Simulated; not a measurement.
# CaGa3, PBEsol: a self-consistent calculation at fixed positions

Program: an electronic-structure code (development build), plane waves with its own PAW datasets. The cell is a known structure type with other elements put in, at an estimated volume. It was generated, and needn't be a real material.

## Input

Lengths are in Å, energies in eV and positions fractional. Keys for the starting density, mixing and convergence are left out.

```yaml
crystal:
  lattice:
    - [0.0, 4.048825, 0.0]
    - [4.048825, 0.0, 0.0]
    - [2.024412, 2.024412, -4.711284]
  atoms:
    - { symbol: Ca, position: [0.0, 0.0, 0.0] }
    - { symbol: Ga, position: [0.5, 0.5, 0.0] }
    - { symbol: Ga, position: [0.75, 0.25, 0.5] }
    - { symbol: Ga, position: [0.25, 0.75, 0.5] }
kpoints:
  mp_grid: { grid: [5, 5, 4], shift: [0.0, 0.0, 0.5] }
magnetization:
  spin_polarized: false
scf:
  occupations: { method: fermi_dirac }
  lower_state_search: "off"
hamiltonian:
  pseudopotentials: { kind: paw }
  xc: pbesol
basis:
  ecutwfc: 420
```

## Result

- Free energy: -13024.3076 eV per cell, -3256.0769 eV per atom (its zero depends on the PAW datasets)
- Energy extrapolated to zero smearing: -13024.2741 eV per cell
- Valence electrons: 49
- k-points at the start of the run: 30
- Spin: not polarised

Electrons near each atom are the smooth valence density's integral over a sphere (radii in Å: Ca 1.40, Ga 1.40). The spheres may overlap, only waves up to 11 Å⁻¹ are summed, and the values aren't ionic charges.

| Atom | Electrons |
|---|---|
| Ca 1 | 8.61 |
| Ga 2 | 11.92 |
| Ga 3 | 11.84 |
| Ga 4 | 11.84 |

Long-wave Fourier components of the smooth valence density, as its integral over the cell times exp(-iG·r), in electrons:

| h k l | d, Å | Re | Im |
|---|---|---|---|
| 0 0 1 | 4.711 | -3.38 | 0.00 |
| 0 1 0 | 3.720 | -3.47 | 0.00 |
| 0 1 1 | 3.720 | -3.48 | 0.00 |
| 1 0 0 | 3.720 | -3.47 | 0.00 |
| 1 0 1 | 3.720 | -3.48 | 0.00 |
| 1 -1 0 | 2.863 | -3.48 | 0.00 |
| 1 1 1 | 2.863 | -3.49 | 0.00 |
| 0 1 2 | 2.482 | -3.36 | 0.00 |
| 0 1 -1 | 2.482 | -3.36 | 0.00 |
| 1 0 2 | 2.482 | -3.36 | 0.00 |
| 1 0 -1 | 2.482 | -3.36 | 0.00 |
| 1 1 2 | 2.447 | 28.6 | 0.00 |
| 1 -1 -1 | 2.447 | 28.6 | 0.00 |
| 1 1 0 | 2.447 | 28.6 | 0.00 |

This state isn't known to be the ground state.
